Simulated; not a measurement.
# Cu3NbS4, r2SCAN: a self-consistent calculation at fixed positions

Program: an electronic-structure code (development build), plane waves with its own PAW datasets. The cell is a known structure type with other elements put in, then strained and with its atoms displaced. It was generated, and needn't be a real material.

## Input

Lengths are in Å, energies in eV and positions fractional. Keys for the starting density, mixing and convergence are left out.

```yaml
crystal:
  lattice:
    - [5.562103, -0.074874, 0.029747]
    - [-0.074874, 5.640029, -0.007957]
    - [0.029747, -0.007957, 5.394519]
  atoms:
    - { symbol: Cu, position: [0.465338, 0.969918, 0.993271] }
    - { symbol: Cu, position: [0.021377, 0.501699, 0.051484] }
    - { symbol: Cu, position: [0.022921, 0.988061, 0.490829] }
    - { symbol: Nb, position: [0.006868, 0.987145, 0.004207] }
    - { symbol: S, position: [0.209901, 0.21961, 0.22183] }
    - { symbol: S, position: [0.215736, 0.76717, 0.711437] }
    - { symbol: S, position: [0.775575, 0.78748, 0.219685] }
    - { symbol: S, position: [0.750058, 0.246885, 0.758747] }
kpoints:
  mp_grid: { grid: [3, 3, 4], shift: [0.0, 0.5, 0.5] }
magnetization:
  spin_polarized: false
scf:
  occupations: { method: fermi_dirac }
  lower_state_search: "off"
hamiltonian:
  pseudopotentials: { kind: paw }
  xc: r2scan
basis:
  ecutwfc: 500
```

## Result

- Free energy: -28083.6735 eV per cell, -3510.4592 eV per atom (its zero depends on the PAW datasets)
- Energy extrapolated to zero smearing: -28083.6734 eV per cell
- Valence electrons: 94
- k-points at the start of the run: 18
- Spin: not polarised

Electrons near each atom are the smooth valence density's integral over a sphere (radii in Å: Cu 1.40, Nb 1.40, S 1.32). The spheres may overlap, only waves up to 11 Å⁻¹ are summed, and the values aren't ionic charges.

| Atom | Electrons |
|---|---|
| Cu 1 | 18.63 |
| Cu 2 | 18.69 |
| Cu 3 | 19.16 |
| Nb 4 | 12.30 |
| S 5 | 5.92 |
| S 6 | 5.62 |
| S 7 | 5.82 |
| S 8 | 5.29 |

Long-wave Fourier components of the smooth valence density, as the integral over the cell of the density times exp(-iG·r), in electrons:

| h k l | d, Å | Re | Im |
|---|---|---|---|
| 0 1 0 | 5.638 | 30.1 | 5.49 |
| 1 0 0 | 5.560 | 30.8 | -8.80 |
| 0 0 1 | 5.394 | 27.5 | -5.89 |
| 1 -1 0 | 4.013 | -7.55 | -3.75 |
| 1 1 0 | 3.907 | -5.31 | -4.52 |
| 0 1 -1 | 3.903 | -6.73 | -1.90 |
| 1 0 1 | 3.893 | -8.53 | -10.1 |
| 0 1 1 | 3.893 | -6.54 | 5.14 |
| 1 0 -1 | 3.851 | -6.91 | 5.12 |
| 1 -1 1 | 3.235 | -33.3 | -4.50 |
| 1 -1 -1 | 3.205 | -36.4 | 12.2 |
| 1 1 1 | 3.173 | -36.4 | 11.1 |
| 1 1 -1 | 3.156 | -37.1 | -16.3 |
| 0 2 0 | 2.819 | 38.8 | 8.69 |

This state isn't known to be the ground state.
